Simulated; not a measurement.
# Te4Ca2I4, r2SCAN: a self-consistent calculation at fixed positions

Program: an electronic-structure code (development build), plane waves with its own PAW datasets. The cell is a crystal's, with a point defect. It was generated, and needn't be a real material.

## Input

Lengths are in Å, energies in eV and positions fractional. Keys for the starting density, mixing and convergence are left out.

```yaml
crystal:
  lattice:
    - [7.691338, 0.003798, -0.002531]
    - [3.842107, -7.21758, -0.000348]
    - [2.823552, 0.002314, -7.248064]
  atoms:
    - { symbol: Te, position: [0.140741, 0.997559, 0.646617] }
    - { symbol: Te, position: [0.865654, 0.00974, 0.348232] }
    - { symbol: Ca, position: [0.135779, 0.722696, 0.996656] }
    - { symbol: I, position: [0.860009, 0.286939, 0.995893] }
    - { symbol: Te, position: [0.656265, 0.999015, 0.130935] }
    - { symbol: Te, position: [0.351751, 0.001846, 0.860203] }
    - { symbol: I, position: [0.450332, 0.586551, 0.248388] }
    - { symbol: I, position: [0.976569, 0.57862, 0.733536] }
    - { symbol: Ca, position: [0.562616, 0.424124, 0.734714] }
    - { symbol: I, position: [0.028832, 0.408716, 0.25743] }
kpoints:
  mp_grid: { grid: [3, 3, 3], shift: [0.0, 0.5, 0.5] }
magnetization:
  spin_polarized: false
scf:
  occupations: { method: fermi_dirac }
  lower_state_search: "off"
hamiltonian:
  pseudopotentials: { kind: paw }
  xc: r2scan
basis:
  ecutwfc: 500
```

## Result

- Free energy: -61736.9603 eV per cell, -6173.6960 eV per atom (its zero depends on the PAW datasets)
- Energy extrapolated to zero smearing: -61736.8031 eV per cell
- Valence electrons: 152
- k-points at the start of the run: 14
- Spin: not polarised

Electrons near each atom are the smooth valence density's integral over a sphere (radii in Å: Te 1.40, Ca 1.40, I 1.40). The spheres may overlap, only waves up to 11 Å⁻¹ are summed, and the values aren't ionic charges.

| Atom | Electrons |
|---|---|
| Te 1 | 14.03 |
| Te 2 | 14.01 |
| Ca 3 | 8.40 |
| I 4 | 14.97 |
| Te 5 | 14.01 |
| Te 6 | 14.03 |
| I 7 | 15.04 |
| I 8 | 15.03 |
| Ca 9 | 8.17 |
| I 10 | 15.09 |

Long-wave Fourier components of the smooth valence density, as its integral over the cell times exp(-iG·r), in electrons:

| h k l | d, Å | Re | Im |
|---|---|---|---|
| 0 0 1 | 7.247 | 22.8 | -6.39 |
| 0 1 0 | 7.220 | 5.36 | -4.01 |
| 1 0 0 | 6.421 | 24.9 | 3.16 |
| 1 1 0 | 6.417 | 11.4 | -9.12 |
| 1 0 1 | 5.842 | 13.1 | 11.7 |
| 1 1 1 | 5.838 | 12.3 | -12.0 |
| 0 1 -1 | 5.115 | 3.64 | -10.6 |
| 0 1 1 | 5.114 | -4.36 | -0.26 |
| 1 0 -1 | 4.178 | -24.8 | 0.05 |
| 1 1 -1 | 4.177 | -21.0 | 3.13 |
| 1 -1 0 | 3.997 | -22.3 | 7.55 |
| 1 2 0 | 3.994 | -13.5 | 3.88 |
| 1 -1 1 | 3.845 | 25.8 | -2.33 |
| 1 2 1 | 3.842 | 21.8 | 3.01 |

This state isn't known to be the ground state.
